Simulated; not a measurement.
# Ag5Ba2LaS6, PBE: a self-consistent calculation at fixed positions

Program: an electronic-structure code (development build), plane waves with its own PAW datasets. The cell is a slab in vacuum. It was generated, and needn't be a real material.

## Input

Lengths are in Å, energies in eV and positions fractional. Keys for the starting density, mixing and convergence are left out.

```yaml
crystal:
  lattice:
    - [7.364587, 0.0, 0.0]
    - [-0.956613, -11.27058, 0.0]
    - [0.0, 0.0, 15.712591]
  atoms:
    - { symbol: Ag, position: [0.910759, 0.751705, 0.072272] }
    - { symbol: Ag, position: [0.986159, 0.257457, 0.089994] }
    - { symbol: Ag, position: [0.948819, 0.003442, 0.071032] }
    - { symbol: Ba, position: [0.489643, 0.292963, 0.015484] }
    - { symbol: Ba, position: [0.406501, 0.703104, 0.146276] }
    - { symbol: La, position: [0.851247, 0.501292, 0.212779] }
    - { symbol: S, position: [0.666537, 0.90209, 0.039774] }
    - { symbol: S, position: [0.244229, 0.102867, 0.120175] }
    - { symbol: S, position: [0.699505, 0.556461, 0.042867] }
    - { symbol: S, position: [0.192764, 0.446738, 0.110631] }
    - { symbol: Ag, position: [0.139539, 0.974136, 0.25195] }
    - { symbol: Ag, position: [0.588061, 0.038162, 0.170784] }
    - { symbol: S, position: [0.013922, 0.739755, 0.233784] }
    - { symbol: S, position: [0.705431, 0.256672, 0.188301] }
kpoints:
  mp_grid: { grid: [3, 2, 1], shift: [0.5, 0.5, 0.0] }
magnetization:
  spin_polarized: false
scf:
  occupations: { method: fermi_dirac }
  lower_state_search: "off"
hamiltonian:
  pseudopotentials: { kind: paw }
  xc: pbe
basis:
  ecutwfc: 420
```

## Result

- Free energy: -61522.1997 eV per cell, -4394.4428 eV per atom (its zero depends on the PAW datasets)
- Energy extrapolated to zero smearing: -61522.1960 eV per cell
- Valence electrons: 162
- k-points at the start of the run: 3
- Spin: not polarised

Electrons near each atom are the smooth valence density's integral over a sphere (radii in Å: Ag 1.40, Ba 1.40, La 1.40, S 1.32). The spheres may overlap, only waves up to 11 Å⁻¹ are summed, and the values aren't ionic charges.

| Atom | Electrons |
|---|---|
| Ag 1 | 17.95 |
| Ag 2 | 17.98 |
| Ag 3 | 18.09 |
| Ba 4 | 7.30 |
| Ba 5 | 7.30 |
| La 6 | 8.11 |
| S 7 | 5.26 |
| S 8 | 5.22 |
| S 9 | 5.20 |
| S 10 | 5.21 |
| Ag 11 | 17.83 |
| Ag 12 | 17.90 |
| S 13 | 5.21 |
| S 14 | 5.25 |

Long-wave Fourier components of the smooth valence density, as its integral over the cell times exp(-iG·r), in electrons:

| h k l | d, Å | Re | Im |
|---|---|---|---|
| 0 0 1 | 15.713 | 98.8 | -102 |
| 0 1 0 | 11.271 | 36.6 | -1.67 |
| 0 1 1 | 9.158 | 17.1 | -33.0 |
| 0 1 -1 | 9.158 | 15.3 | 23.2 |
| 0 0 2 | 7.856 | 1.65 | -93.5 |
| 1 0 0 | 7.338 | 38.0 | 18.5 |
| 1 0 1 | 6.649 | 27.6 | -3.01 |
| 1 0 -1 | 6.649 | 17.8 | 45.3 |
| 0 1 2 | 6.445 | -15.7 | -22.5 |
| 0 1 -2 | 6.445 | -4.61 | 14.4 |
| 1 -1 0 | 6.402 | 12.1 | -12.2 |
| 1 -1 1 | 5.929 | 4.59 | 10.2 |
| 1 -1 -1 | 5.929 | 28.8 | 2.13 |
| 1 1 0 | 5.925 | 5.00 | 2.86 |

This state isn't known to be the ground state.
